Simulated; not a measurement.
# ClSi2Ni2, r2SCAN0: a self-consistent calculation at fixed positions

Program: an electronic-structure code (development build), plane waves with its own PAW datasets. The cell is a known structure type with other elements put in, at an estimated volume. It was generated, and needn't be a real material.

## Input

Lengths are in Å, energies in eV and positions fractional. Keys for the starting density, mixing and convergence are left out.

```yaml
crystal:
  lattice:
    - [0.0, 3.85639, 0.0]
    - [3.85639, 0.0, 0.0]
    - [1.928195, 1.928195, -4.977314]
  atoms:
    - { symbol: Cl, position: [0.0, 0.0, 0.0] }
    - { symbol: Si, position: [0.38, 0.38, 0.24] }
    - { symbol: Si, position: [0.62, 0.62, 0.76] }
    - { symbol: Ni, position: [0.75, 0.25, 0.5] }
    - { symbol: Ni, position: [0.25, 0.75, 0.5] }
kpoints:
  mp_grid: { grid: [3, 3, 2], shift: [0, 0, 0] }
magnetization:
  spin_polarized: false
scf:
  occupations: { method: fermi_dirac }
hamiltonian:
  pseudopotentials: { kind: paw }
  xc: r2scan0
basis:
  ecutwfc: 500
```

## Result

The hybrid ran on the mesh above. Its free energy and density were then corrected to a 5×5×4 mesh, by adding the change that an r2SCAN run showed between the two meshes.

- Free energy: -14044.8654 eV per cell, -2808.9731 eV per atom (its zero depends on the PAW datasets)
- Valence electrons: 51
- k-points at the start of the run: 8
- Spin: not polarised

Electrons near each atom are the smooth valence density's integral over a sphere (radii in Å: Cl 1.28, Si 1.40, Ni 1.38). The spheres may overlap, only waves up to 11 Å⁻¹ are summed, and the values aren't ionic charges.

| Atom | Electrons |
|---|---|
| Cl 1 | 6.19 |
| Si 2 | 3.42 |
| Si 3 | 3.42 |
| Ni 4 | 17.93 |
| Ni 5 | 17.93 |

Long-wave Fourier components of the smooth valence density, as its integral over the cell times exp(-iG·r), in electrons:

| h k l | d, Å | Re | Im |
|---|---|---|---|
| 0 0 1 | 4.977 | -26.6 | 0.00 |
| 0 1 0 | 3.596 | 2.06 | 0.00 |
| 0 1 1 | 3.596 | 2.06 | 0.00 |
| 1 0 0 | 3.596 | 2.06 | 0.00 |
| 1 0 1 | 3.596 | 2.06 | 0.00 |
| 1 1 1 | 2.727 | -21.4 | 0.00 |
| 1 -1 0 | 2.727 | -21.4 | 0.00 |
| 0 1 2 | 2.515 | 3.24 | 0.00 |
| 0 1 -1 | 2.515 | 3.22 | 0.00 |
| 1 0 2 | 2.515 | 3.24 | 0.00 |
| 1 0 -1 | 2.515 | 3.22 | 0.00 |
| 0 0 2 | 2.489 | 26.5 | 0.00 |
| 1 1 0 | 2.392 | 26.4 | 0.00 |
| 1 1 2 | 2.392 | 26.4 | 0.00 |

This state isn't known to be the ground state.
